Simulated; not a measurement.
# La4Sn2Zn10, a composed functional: a self-consistent calculation at fixed positions

Program: an electronic-structure code (development build), plane waves with its own PAW datasets. The cell is a known structure type with other elements put in, at an estimated volume, with no exact symmetry. It was generated, and needn't be a real material.

## Input

Lengths are in Å, energies in eV and positions fractional. Keys for the starting density, mixing and convergence are left out.

```yaml
crystal:
  lattice:
    - [4.49240089, 0.05366303, 0.09006868]
    - [2.14709967, -8.08565953, 0.2494091]
    - [-0.18202926, 0.22365918, -9.2132758]
  atoms:
    - { symbol: La, position: [0.788911, 0.409158, 0.745005] }
    - { symbol: La, position: [0.174744, 0.594027, 0.245021] }
    - { symbol: La, position: [0.000489, 0.993089, 0.998406] }
    - { symbol: La, position: [0.999638, 0.988179, 0.498739] }
    - { symbol: Sn, position: [0.441807, 0.11798, 0.749479] }
    - { symbol: Sn, position: [0.563831, 0.895743, 0.26054] }
    - { symbol: Zn, position: [0.195665, 0.640259, 0.880435] }
    - { symbol: Zn, position: [0.803131, 0.376234, 0.389462] }
    - { symbol: Zn, position: [0.81686, 0.378256, 0.107576] }
    - { symbol: Zn, position: [0.182748, 0.626195, 0.60616] }
    - { symbol: Zn, position: [0.329945, 0.315878, 0.986479] }
    - { symbol: Zn, position: [0.65361, 0.687477, 0.490556] }
    - { symbol: Zn, position: [0.652759, 0.680698, 0.010002] }
    - { symbol: Zn, position: [0.355189, 0.309407, 0.507391] }
    - { symbol: Zn, position: [0.616919, 0.788842, 0.754458] }
    - { symbol: Zn, position: [0.408409, 0.198163, 0.252913] }
kpoints:
  mp_grid: { grid: [4, 3, 2], shift: [0.0, 0.0, 0.0] }
magnetization:
  spin_polarized: false
scf:
  occupations: { method: gaussian, width: 0.0105 }
  lower_state_search: "off"
hamiltonian:
  pseudopotentials: { kind: paw }
  xc:
    exchange: { pbe: { weight: 1.0, kappa: 0.669, mu: 0.2122 } }
    correlation: pbesol
basis:
  ecutwfc: 420
```

## Result

- Free energy: -70250.2833 eV per cell, -4390.6427 eV per atom (its zero depends on the PAW datasets)
- Energy extrapolated to zero smearing: -70250.2827 eV per cell
- Valence electrons: 192
- k-points at the start of the run: 14
- Spin: not polarised

Electrons near each atom are the smooth valence density's integral over a sphere (radii in Å: La 1.40, Sn 1.40, Zn 1.40). The spheres may overlap, only waves up to 11 Å⁻¹ are summed, and the values aren't ionic charges.

| Atom | Electrons |
|---|---|
| La 1 | 8.31 |
| La 2 | 8.29 |
| La 3 | 8.17 |
| La 4 | 8.22 |
| Sn 5 | 12.45 |
| Sn 6 | 12.50 |
| Zn 7 | 11.43 |
| Zn 8 | 11.38 |
| Zn 9 | 11.42 |
| Zn 10 | 11.41 |
| Zn 11 | 11.39 |
| Zn 12 | 11.46 |
| Zn 13 | 11.43 |
| Zn 14 | 11.44 |
| Zn 15 | 11.32 |
| Zn 16 | 11.36 |

Long-wave Fourier components of the smooth valence density, as its integral over the cell times exp(-iG·r), in electrons:

| h k l | d, Å | Re | Im |
|---|---|---|---|
| 0 0 1 | 9.199 | -1.35 | 0.56 |
| 0 1 0 | 8.103 | -20.2 | 1.50 |
| 0 1 -1 | 6.238 | 13.0 | 1.27 |
| 0 1 1 | 5.935 | -14.5 | -1.06 |
| 0 0 2 | 4.599 | 5.37 | 2.74 |
| 1 0 0 | 4.355 | -25.4 | 1.93 |
| 1 1 0 | 4.298 | -25.5 | 1.83 |
| 0 1 -2 | 4.089 | -17.8 | -1.92 |
| 0 2 0 | 4.052 | -24.3 | -0.70 |
| 1 0 -1 | 3.976 | -8.12 | -0.76 |
| 1 1 -1 | 3.974 | 8.16 | -4.16 |
| 0 1 2 | 3.917 | -20.0 | 2.76 |
| 1 0 1 | 3.897 | 11.7 | -1.35 |
| 1 1 1 | 3.818 | -7.82 | -0.42 |

This state isn't known to be the ground state.
